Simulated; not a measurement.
# Al2Bi2Hg4, a composed functional: a self-consistent calculation at fixed positions

Program: an electronic-structure code (development build), plane waves with its own PAW datasets. The cell is a known structure type with other elements put in, at an estimated volume. It was generated, and needn't be a real material.

## Input

Lengths are in Å, energies in eV and positions fractional. Keys for the starting density, mixing and convergence are left out.

```yaml
crystal:
  lattice:
    - [0.0, 4.510807, 4.510807]
    - [4.510807, 0.0, 4.510807]
    - [4.510807, 4.510807, 0.0]
  atoms:
    - { symbol: Al, position: [0.125, 0.125, 0.125] }
    - { symbol: Al, position: [0.875, 0.875, 0.875] }
    - { symbol: Bi, position: [0.375, 0.375, 0.375] }
    - { symbol: Bi, position: [0.625, 0.625, 0.625] }
    - { symbol: Hg, position: [0.0, 0.0, 0.0] }
    - { symbol: Hg, position: [0.5, 0.0, 0.0] }
    - { symbol: Hg, position: [0.0, 0.0, 0.5] }
    - { symbol: Hg, position: [0.0, 0.5, 0.0] }
kpoints:
  mp_grid: { grid: [4, 4, 4], shift: [0.0, 0.0, 0.0] }
magnetization:
  spin_polarized: false
scf:
  occupations: { method: fermi_dirac, width: 0.0287 }
  lower_state_search: "off"
hamiltonian:
  pseudopotentials: { kind: paw }
  xc: { exchange: r2scan, correlation: pbesol }
basis:
  ecutwfc: 500
```

## Result

- Free energy: -81277.8521 eV per cell, -10159.7315 eV per atom (its zero depends on the PAW datasets)
- Energy extrapolated to zero smearing: -81277.8423 eV per cell
- Valence electrons: 116
- k-points at the start of the run: 8
- Spin: not polarised

Electrons near each atom are the smooth valence density's integral over a sphere (radii in Å: Al 1.40, Bi 1.40, Hg 1.40). The spheres may overlap, only waves up to 11 Å⁻¹ are summed, and the values aren't ionic charges.

| Atom | Electrons |
|---|---|
| Al 1 | 6.69 |
| Al 2 | 6.69 |
| Bi 3 | 12.65 |
| Bi 4 | 12.65 |
| Hg 5 | 19.27 |
| Hg 6 | 19.27 |
| Hg 7 | 19.27 |
| Hg 8 | 19.27 |

Long-wave Fourier components of the smooth valence density, as its integral over the cell times exp(-iG·r), in electrons:

| h k l | d, Å | Re | Im |
|---|---|---|---|
| 0 1 0 | 5.209 | 19.5 | 0.00 |
| 1 0 0 | 5.209 | 19.5 | 0.00 |
| 0 0 1 | 5.209 | 19.5 | 0.00 |
| 1 1 1 | 5.209 | -19.5 | 0.00 |
| 1 -1 0 | 3.190 | 18.1 | 0.00 |
| 0 1 -1 | 3.190 | 18.1 | 0.00 |
| 1 0 -1 | 3.190 | 18.1 | 0.00 |
| 1 2 1 | 3.190 | -18.1 | 0.00 |
| 2 1 1 | 3.190 | -18.1 | 0.00 |
| 1 1 2 | 3.190 | -18.1 | 0.00 |
| 0 2 1 | 2.720 | 32.2 | 0.00 |
| 1 -1 1 | 2.720 | -32.2 | 0.00 |
| 1 -1 -1 | 2.720 | -32.2 | 0.00 |
| 2 0 1 | 2.720 | 32.2 | 0.00 |

This state isn't known to be the ground state.
